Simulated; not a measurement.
# TePtF6Cs2, a composed functional: a self-consistent calculation at fixed positions

Program: an electronic-structure code (development build), plane waves with its own PAW datasets. The cell is a known structure type with other elements put in, at an estimated volume. It was generated, and needn't be a real material.

## Input

Lengths are in Å, energies in eV and positions fractional. Keys for the starting density, mixing and convergence are left out.

```yaml
crystal:
  lattice:
    - [0.0, 4.489159, 4.489159]
    - [4.489159, 0.0, 4.489159]
    - [4.489159, 4.489159, 0.0]
  atoms:
    - { symbol: Te, position: [0.5, 0.5, 0.5] }
    - { symbol: Pt, position: [0.0, 0.0, 0.0] }
    - { symbol: F, position: [0.785, 0.215, 0.215] }
    - { symbol: F, position: [0.215, 0.785, 0.215] }
    - { symbol: F, position: [0.215, 0.785, 0.785] }
    - { symbol: F, position: [0.785, 0.215, 0.785] }
    - { symbol: F, position: [0.215, 0.215, 0.785] }
    - { symbol: F, position: [0.785, 0.785, 0.215] }
    - { symbol: Cs, position: [0.25, 0.25, 0.25] }
    - { symbol: Cs, position: [0.75, 0.75, 0.75] }
kpoints:
  mp_grid: { grid: [4, 4, 4], shift: [0.0, 0.0, 0.0] }
magnetization:
  spin_polarized: false
scf:
  occupations: { method: fermi_dirac, width: 0.0135 }
  lower_state_search: "off"
hamiltonian:
  pseudopotentials: { kind: paw }
  xc: { exchange: slater, correlation: lda }
basis:
  ecutwfc: 420
```

## Result

- Free energy: -34844.4404 eV per cell, -3484.4440 eV per atom (its zero depends on the PAW datasets)
- Energy extrapolated to zero smearing: -34844.4378 eV per cell
- Valence electrons: 94
- k-points at the start of the run: 8
- Spin: not polarised

Electrons near each atom are the smooth valence density's integral over a sphere (radii in Å: Te 1.40, Pt 1.40, F 0.96, Cs 1.40). The spheres may overlap, only waves up to 11 Å⁻¹ are summed, and the values aren't ionic charges.

| Atom | Electrons |
|---|---|
| Te 1 | 13.90 |
| Pt 2 | 17.89 |
| F 3 | 6.70 |
| F 4 | 6.70 |
| F 5 | 6.70 |
| F 6 | 6.70 |
| F 7 | 6.70 |
| F 8 | 6.70 |
| Cs 9 | 6.68 |
| Cs 10 | 6.68 |

Long-wave Fourier components of the smooth valence density, as its integral over the cell times exp(-iG·r), in electrons:

| h k l | d, Å | Re | Im |
|---|---|---|---|
| 0 0 1 | 5.184 | 10.2 | 0.00 |
| 0 1 0 | 5.184 | 10.2 | 0.00 |
| 1 0 0 | 5.184 | 10.2 | 0.00 |
| 1 1 1 | 5.184 | 10.2 | 0.00 |
| 0 1 1 | 4.489 | 29.3 | 0.00 |
| 1 0 1 | 4.489 | 29.3 | 0.00 |
| 1 1 0 | 4.489 | 29.3 | 0.00 |
| 0 1 -1 | 3.174 | 18.5 | 0.00 |
| 1 0 -1 | 3.174 | 18.5 | 0.00 |
| 1 1 2 | 3.174 | 18.5 | 0.00 |
| 1 2 1 | 3.174 | 18.5 | 0.00 |
| 1 -1 0 | 3.174 | 18.5 | 0.00 |
| 2 1 1 | 3.174 | 18.5 | 0.00 |
| 0 1 2 | 2.707 | -0.65 | 0.00 |

This state isn't known to be the ground state.
